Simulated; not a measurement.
# S6In2Zn2, r2SCAN: a self-consistent calculation at fixed positions

Program: an electronic-structure code (development build), plane waves with its own PAW datasets. The cell is a crystal's, with a point defect. It was generated, and needn't be a real material.

## Input

Lengths are in Å, energies in eV and positions fractional. Keys for the starting density, mixing and convergence are left out.

```yaml
crystal:
  lattice:
    - [3.720187, 0.006879, 0.087866]
    - [-1.854136, 3.271105, -0.042363]
    - [0.429115, 0.008852, 18.499119]
  atoms:
    - { symbol: S, position: [0.927055, 0.950687, 0.334099] }
    - { symbol: In, position: [0.332571, 0.620574, 0.044077] }
    - { symbol: In, position: [0.671281, 0.328771, 0.417135] }
    - { symbol: S, position: [0.343316, 0.623972, 0.175617] }
    - { symbol: S, position: [0.044852, 0.012969, 0.000661] }
    - { symbol: Zn, position: [0.309999, 0.630754, 0.620463] }
    - { symbol: S, position: [0.014753, 0.946737, 0.668052] }
    - { symbol: S, position: [0.272137, 0.707963, 0.840508] }
    - { symbol: S, position: [0.342962, 0.671564, 0.488331] }
    - { symbol: Zn, position: [0.005141, 0.008428, 0.226934] }
kpoints:
  mp_grid: { grid: [6, 6, 1], shift: [0.5, 0.5, 0.5] }
magnetization:
  spin_polarized: false
scf:
  occupations: { method: cold, width: 0.2504 }
  lower_state_search: "off"
hamiltonian:
  pseudopotentials: { kind: paw }
  xc: r2scan
basis:
  ecutwfc: 500
```

## Result

- Free energy: -23312.0379 eV per cell, -2331.2038 eV per atom (its zero depends on the PAW datasets)
- Energy extrapolated to zero smearing: -23312.0351 eV per cell
- Valence electrons: 86
- k-points at the start of the run: 18
- Spin: not polarised

Electrons near each atom are the smooth valence density's integral over a sphere (radii in Å: S 1.32, In 1.40, Zn 1.40). The spheres may overlap, only waves up to 11 Å⁻¹ are summed, and the values aren't ionic charges.

| Atom | Electrons |
|---|---|
| S 1 | 5.67 |
| In 2 | 11.87 |
| In 3 | 11.48 |
| S 4 | 5.52 |
| S 5 | 5.65 |
| Zn 6 | 11.45 |
| S 7 | 5.34 |
| S 8 | 4.72 |
| S 9 | 5.44 |
| Zn 10 | 11.83 |

Long-wave Fourier components of the smooth valence density, as its integral over the cell times exp(-iG·r), in electrons:

| h k l | d, Å | Re | Im |
|---|---|---|---|
| 0 0 1 | 18.484 | -5.76 | -14.0 |
| 0 0 2 | 9.242 | 5.70 | -9.14 |
| 0 0 3 | 6.161 | 9.97 | -1.01 |
| 0 0 4 | 4.621 | -1.99 | 6.29 |
| 0 0 5 | 3.697 | 22.8 | -27.5 |
| 0 1 0 | 3.275 | -2.38 | 13.7 |
| 1 0 0 | 3.238 | 2.64 | -15.9 |
| 1 -1 0 | 3.228 | 2.77 | 14.4 |
| 0 1 1 | 3.225 | -3.57 | -2.65 |
| 0 1 -1 | 3.224 | 10.6 | 13.2 |
| 1 0 1 | 3.212 | 12.0 | -14.8 |
| 1 -1 1 | 3.201 | 2.75 | -3.70 |
| 1 0 -1 | 3.167 | -4.28 | -1.92 |
| 1 -1 -1 | 3.158 | 8.86 | 16.8 |

This state isn't known to be the ground state.
